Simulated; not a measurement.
# VO3Ba, PBE: a self-consistent calculation at fixed positions

Program: an electronic-structure code (development build), plane waves with its own PAW datasets. The cell is a known structure type with other elements put in, at an estimated volume. It was generated, and needn't be a real material.

## Input

Lengths are in Å, energies in eV and positions fractional. Keys for the starting density, mixing and convergence are left out.

```yaml
crystal:
  lattice:
    - [3.90095715, 0.0, 0.0]
    - [0.0, 3.90095715, 0.0]
    - [0.0, 0.0, 3.90095715]
  atoms:
    - { symbol: V, position: [0.0, 0.0, 0.0], spin: 1.0 }
    - { symbol: O, position: [0.5, 0.0, 0.0] }
    - { symbol: O, position: [0.0, 0.5, 0.0] }
    - { symbol: O, position: [0.0, 0.0, 0.5] }
    - { symbol: Ba, position: [0.5, 0.5, 0.5] }
kpoints:
  mp_grid: { grid: [5, 5, 5], shift: [0.5, 0.5, 0.5] }
magnetization:
  spin_polarized: true
scf:
  occupations: { method: fermi_dirac }
hamiltonian:
  pseudopotentials: { kind: paw }
  xc: pbe
basis:
  ecutwfc: 420
```

## Result

- Free energy: -10570.2075 eV per cell, -2114.0415 eV per atom (its zero depends on the PAW datasets)
- Energy extrapolated to zero smearing: -10570.1945 eV per cell
- Valence electrons: 41
- k-points at the start of the run: 10
- Spin: collinear, with every site's spin moment under 0.01 μB

Electrons near each atom are the smooth valence density's integral over a sphere (radii in Å: V 1.40, O 0.95, Ba 1.40). The spheres may overlap, only waves up to 11 Å⁻¹ are summed, and the values aren't ionic charges.

| Atom | Electrons |
|---|---|
| V 1 | 13.25 |
| O 2 | 5.72 |
| O 3 | 5.72 |
| O 4 | 5.72 |
| Ba 5 | 7.50 |

Long-wave Fourier components of the smooth valence density, as its integral over the cell times exp(-iG·r), in electrons:

| h k l | d, Å | Re | Im |
|---|---|---|---|
| 0 0 1 | 3.901 | 9.54 | 0.00 |
| 0 1 0 | 3.901 | 9.54 | 0.00 |
| 1 0 0 | 3.901 | 9.54 | 0.00 |
| 0 1 1 | 2.758 | 6.36 | 0.00 |
| 0 1 -1 | 2.758 | 6.36 | 0.00 |
| 1 0 1 | 2.758 | 6.36 | 0.00 |
| 1 0 -1 | 2.758 | 6.36 | 0.00 |
| 1 1 0 | 2.758 | 6.36 | 0.00 |
| 1 -1 0 | 2.758 | 6.36 | 0.00 |
| 1 1 1 | 2.252 | -5.76 | 0.00 |
| 1 1 -1 | 2.252 | -5.76 | 0.00 |
| 1 -1 1 | 2.252 | -5.76 | 0.00 |
| 1 -1 -1 | 2.252 | -5.76 | 0.00 |
| 0 0 2 | 1.950 | 15.0 | 0.00 |

This state isn't known to be the ground state.
